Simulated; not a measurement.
# Ba2Co2S4, PBE: a self-consistent calculation at fixed positions

Program: an electronic-structure code (development build), plane waves with its own PAW datasets. The cell is strained, with displaced atoms. It was generated, and needn't be a real material.

## Input

Lengths are in Å, energies in eV and positions fractional. Keys for the starting density, mixing and convergence are left out.

```yaml
crystal:
  lattice:
    - [3.254819, 3.28588, 0.002145]
    - [3.261866, -3.292871, -0.005739]
    - [0.004989, -0.010856, -9.058864]
  atoms:
    - { symbol: Ba, position: [0.270845, 0.865352, 0.780352] }
    - { symbol: Ba, position: [0.75607, 0.254744, 0.191434] }
    - { symbol: Co, position: [0.304249, 0.81146, 0.429033] }
    - { symbol: Co, position: [0.74609, 0.220647, 0.584267] }
    - { symbol: S, position: [0.186795, 0.835215, 0.132033] }
    - { symbol: S, position: [0.804145, 0.289387, 0.840687] }
    - { symbol: S, position: [0.74991, 0.733211, 0.475947] }
    - { symbol: S, position: [0.34339, 0.218956, 0.487304] }
kpoints:
  mp_grid: { grid: [4, 4, 2], shift: [0.5, 0.0, 0.5] }
magnetization:
  spin_polarized: false
scf:
  occupations: { method: gaussian, width: 0.0147 }
  lower_state_search: "off"
hamiltonian:
  pseudopotentials: { kind: paw }
  xc: pbe
basis:
  ecutwfc: 420
```

## Result

- Free energy: -25766.5873 eV per cell, -3220.8234 eV per atom (its zero depends on the PAW datasets)
- Energy extrapolated to zero smearing: -25766.5866 eV per cell
- Valence electrons: 78
- k-points at the start of the run: 16
- Spin: not polarised

Electrons near each atom are the smooth valence density's integral over a sphere (radii in Å: Ba 1.40, Co 1.39, S 1.32). The spheres may overlap, only waves up to 11 Å⁻¹ are summed, and the values aren't ionic charges.

| Atom | Electrons |
|---|---|
| Ba 1 | 7.38 |
| Ba 2 | 7.36 |
| Co 3 | 16.98 |
| Co 4 | 16.73 |
| S 5 | 5.24 |
| S 6 | 5.30 |
| S 7 | 5.38 |
| S 8 | 5.76 |

Long-wave Fourier components of the smooth valence density, as its integral over the cell times exp(-iG·r), in electrons:

| h k l | d, Å | Re | Im |
|---|---|---|---|
| 0 0 1 | 9.059 | -28.2 | 0.94 |
| 0 1 0 | 4.635 | 13.7 | -2.75 |
| 1 0 0 | 4.625 | -5.08 | 1.69 |
| 0 0 2 | 4.529 | 12.5 | -1.68 |
| 0 1 1 | 4.130 | 3.92 | -0.45 |
| 0 1 -1 | 4.122 | -16.0 | -1.07 |
| 1 0 -1 | 4.121 | 16.9 | -1.50 |
| 1 0 1 | 4.118 | 0.17 | 0.80 |
| 1 -1 0 | 3.289 | -33.2 | -5.44 |
| 1 1 0 | 3.258 | 28.9 | -10.5 |
| 0 1 2 | 3.243 | -17.0 | 2.99 |
| 1 0 -2 | 3.237 | -23.7 | 2.66 |
| 0 1 -2 | 3.235 | 21.8 | 1.88 |
| 1 0 2 | 3.235 | 14.3 | -5.15 |

This state isn't known to be the ground state.
